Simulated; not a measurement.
# SnH6K2O6, PBE: a self-consistent calculation at fixed positions

Program: an electronic-structure code (development build), plane waves with its own PAW datasets. The cell is strained, with displaced atoms. It was generated, and needn't be a real material.

## Input

Lengths are in Å, energies in eV and positions fractional. Keys for the starting density, mixing and convergence are left out.

```yaml
crystal:
  lattice:
    - [3.369957, 1.986045, 4.326855]
    - [-3.355293, 1.841892, 4.379356]
    - [-0.117508, -3.703248, 4.297976]
  atoms:
    - { symbol: Sn, position: [0.007719, 0.995977, 0.993523] }
    - { symbol: H, position: [0.238052, 0.354851, 0.797242] }
    - { symbol: H, position: [0.798579, 0.225719, 0.36939] }
    - { symbol: H, position: [0.351397, 0.797595, 0.236738] }
    - { symbol: H, position: [0.769909, 0.631897, 0.192637] }
    - { symbol: H, position: [0.196877, 0.763368, 0.647234] }
    - { symbol: H, position: [0.640528, 0.213472, 0.753227] }
    - { symbol: K, position: [0.292024, 0.296301, 0.28821] }
    - { symbol: K, position: [0.7146, 0.726544, 0.697611] }
    - { symbol: O, position: [0.297399, 0.172528, 0.798844] }
    - { symbol: O, position: [0.804288, 0.288135, 0.185457] }
    - { symbol: O, position: [0.181421, 0.801914, 0.289221] }
    - { symbol: O, position: [0.706211, 0.818154, 0.20225] }
    - { symbol: O, position: [0.202339, 0.700839, 0.821844] }
    - { symbol: O, position: [0.817602, 0.205648, 0.702756] }
kpoints:
  mp_grid: { grid: [4, 4, 4], shift: [0.0, 0.0, 0.0] }
magnetization:
  spin_polarized: false
scf:
  occupations: { method: methfessel_paxton, width: 0.0133 }
  lower_state_search: "off"
hamiltonian:
  pseudopotentials: { kind: paw }
  xc: pbe
basis:
  ecutwfc: 420
```

## Result

- Free energy: -12604.4111 eV per cell, -840.2941 eV per atom (its zero depends on the PAW datasets)
- Energy extrapolated to zero smearing: -12604.4111 eV per cell
- Valence electrons: 74
- k-points at the start of the run: 36
- Spin: not polarised

Electrons near each atom are the smooth valence density's integral over a sphere (radii in Å: Sn 1.40, H 0.66, K 1.40, O 0.95). The spheres may overlap, only waves up to 11 Å⁻¹ are summed, and the values aren't ionic charges.

| Atom | Electrons |
|---|---|
| Sn 1 | 12.66 |
| H 2 | 0.99 |
| H 3 | 1.08 |
| H 4 | 1.16 |
| H 5 | 0.90 |
| H 6 | 1.18 |
| H 7 | 1.06 |
| K 8 | 7.84 |
| K 9 | 7.84 |
| O 10 | 5.84 |
| O 11 | 5.84 |
| O 12 | 5.92 |
| O 13 | 5.78 |
| O 14 | 5.89 |
| O 15 | 5.86 |

Long-wave Fourier components of the smooth valence density, as its integral over the cell times exp(-iG·r), in electrons:

| h k l | d, Å | Re | Im |
|---|---|---|---|
| 1 0 0 | 5.350 | 12.5 | -0.47 |
| 0 1 0 | 5.233 | 12.9 | 0.42 |
| 0 0 1 | 5.116 | 11.7 | 0.09 |
| 0 1 1 | 4.369 | 8.62 | 1.22 |
| 1 1 1 | 4.334 | 11.1 | -0.33 |
| 1 1 0 | 4.291 | 8.49 | 0.58 |
| 1 0 1 | 4.218 | 8.74 | -1.32 |
| 1 -1 0 | 3.360 | 8.76 | -0.12 |
| 1 0 -1 | 3.332 | 9.13 | -1.60 |
| 0 1 -1 | 3.210 | 8.80 | -0.61 |
| 1 -1 -1 | 2.870 | 5.57 | -0.72 |
| 1 2 1 | 2.848 | 4.39 | -1.09 |
| 2 1 1 | 2.840 | 3.74 | -0.93 |
| 1 1 2 | 2.789 | 3.46 | 0.55 |

This state isn't known to be the ground state.
